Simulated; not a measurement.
# O4BP, PBE: a self-consistent calculation at fixed positions

Program: an electronic-structure code (development build), plane waves with its own PAW datasets. The cell is a crystal's, with a point defect. It was generated, and needn't be a real material.

## Input

Lengths are in Å, energies in eV and positions fractional. Keys for the starting density, mixing and convergence are left out.

```yaml
crystal:
  lattice:
    - [-0.005645, 4.216101, 0.032813]
    - [4.278848, -0.005645, -0.02265]
    - [2.15396, 2.08008, -3.169874]
  atoms:
    - { symbol: O, position: [0.98462, 0.004376, 0.020253] }
    - { symbol: B, position: [0.764921, 0.259809, 0.487002] }
    - { symbol: P, position: [0.404226, 0.290116, 0.744713] }
    - { symbol: O, position: [0.747906, 0.136789, 0.276841] }
    - { symbol: O, position: [0.83629, 0.981563, 0.749396] }
    - { symbol: O, position: [0.012806, 0.604293, 0.257848] }
kpoints:
  mp_grid: { grid: [5, 5, 6], shift: [0.5, 0.5, 0.5] }
magnetization:
  spin_polarized: false
scf:
  occupations: { method: fermi_dirac }
  lower_state_search: "off"
hamiltonian:
  pseudopotentials: { kind: paw }
  xc: pbe
basis:
  ecutwfc: 420
```

## Result

- Free energy: -3162.4686 eV per cell, -527.0781 eV per atom (its zero depends on the PAW datasets)
- Energy extrapolated to zero smearing: -3162.4137 eV per cell
- Valence electrons: 32
- k-points at the start of the run: 75
- Spin: not polarised

Electrons near each atom are the smooth valence density's integral over a sphere (radii in Å: O 0.95, B 1.15, P 1.39). The spheres may overlap, only waves up to 11 Å⁻¹ are summed, and the values aren't ionic charges.

| Atom | Electrons |
|---|---|
| O 1 | 5.92 |
| B 2 | 7.06 |
| P 3 | 6.09 |
| O 4 | 5.97 |
| O 5 | 5.80 |
| O 6 | 5.87 |

Long-wave Fourier components of the smooth valence density, as its integral over the cell times exp(-iG·r), in electrons:

| h k l | d, Å | Re | Im |
|---|---|---|---|
| 0 1 1 | 3.566 | 5.05 | 6.40 |
| 1 0 0 | 3.538 | 9.75 | 9.24 |
| 0 1 0 | 3.531 | 7.78 | -4.10 |
| 1 0 1 | 3.487 | 5.71 | -6.57 |
| 0 0 1 | 3.175 | 1.63 | -3.10 |
| 1 -1 0 | 3.007 | -0.46 | 3.23 |
| 1 1 1 | 2.999 | 2.47 | 0.37 |
| 1 -1 -1 | 2.204 | 6.49 | -7.45 |
| 1 1 0 | 2.184 | 5.11 | 8.37 |
| 1 1 2 | 2.176 | 1.99 | -8.04 |
| 1 -1 1 | 2.163 | 2.64 | 7.75 |
| 0 2 1 | 2.139 | -3.47 | 2.30 |
| 2 0 1 | 2.108 | 0.11 | -1.05 |
| 0 1 2 | 1.905 | 0.83 | -0.62 |

This state isn't known to be the ground state.
